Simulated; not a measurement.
# La2Se2, a composed functional: a self-consistent calculation at fixed positions

Program: an electronic-structure code (development build), plane waves with its own PAW datasets. The cell is strained, with displaced atoms. It was generated, and needn't be a real material.

## Input

Lengths are in Å, energies in eV and positions fractional. Keys for the starting density, mixing and convergence are left out.

```yaml
crystal:
  lattice:
    - [-3.080094, 0.123872, 3.040486]
    - [3.014869, 0.081636, 2.97526]
    - [-0.042236, 6.087542, 0.205507]
  atoms:
    - { symbol: La, position: [0.986834, 0.004118, 0.004361] }
    - { symbol: La, position: [0.516422, 0.474856, 0.470005] }
    - { symbol: Se, position: [0.007171, 0.019973, 0.499478] }
    - { symbol: Se, position: [0.495656, 0.493594, 0.98836] }
kpoints:
  mp_grid: { grid: [3, 3, 2], shift: [0, 0, 0] }
magnetization:
  spin_polarized: false
scf:
  occupations: { method: fermi_dirac }
hamiltonian:
  pseudopotentials: { kind: paw }
  xc:
    exchange: pbe
    correlation: pbe
    exx: [{ coeff: 0.338, omega: 0.799 }, { coeff: 0.049 }]
basis:
  ecutwfc: 420
```

## Result

The hybrid ran on the mesh above. Its free energy and density were then corrected to a 4×4×3 mesh, by adding the change that a PBE run showed between the two meshes.

- Free energy: -23461.0345 eV per cell, -5865.2586 eV per atom (its zero depends on the PAW datasets)
- Valence electrons: 54
- k-points at the start of the run: 10
- Spin: not polarised

Electrons near each atom are the smooth valence density's integral over a sphere (radii in Å: La 1.40, Se 1.40). The spheres may overlap, only waves up to 11 Å⁻¹ are summed, and the values aren't ionic charges.

| Atom | Electrons |
|---|---|
| La 1 | 8.19 |
| La 2 | 8.21 |
| Se 3 | 15.21 |
| Se 4 | 15.21 |

Long-wave Fourier components of the smooth valence density, as its integral over the cell times exp(-iG·r), in electrons:

| h k l | d, Å | Re | Im |
|---|---|---|---|
| 0 0 1 | 6.077 | 0.10 | -0.79 |
| 1 0 0 | 4.322 | 0.00 | 0.25 |
| 0 1 0 | 4.233 | -0.02 | -3.33 |
| 1 0 1 | 3.622 | -13.8 | 0.03 |
| 0 1 1 | 3.538 | -14.1 | 1.58 |
| 1 0 -1 | 3.430 | -14.2 | 0.24 |
| 0 1 -1 | 3.412 | -13.8 | 1.77 |
| 1 -1 0 | 3.047 | 30.0 | 0.13 |
| 0 0 2 | 3.038 | 29.7 | 2.94 |
| 1 1 0 | 3.002 | 29.5 | -0.67 |
| 1 1 1 | 2.767 | 0.14 | 2.44 |
| 1 -1 1 | 2.738 | 0.02 | 0.26 |
| 1 -1 -1 | 2.710 | 0.28 | 0.20 |
| 1 1 -1 | 2.622 | 0.16 | 2.32 |

This state isn't known to be the ground state.
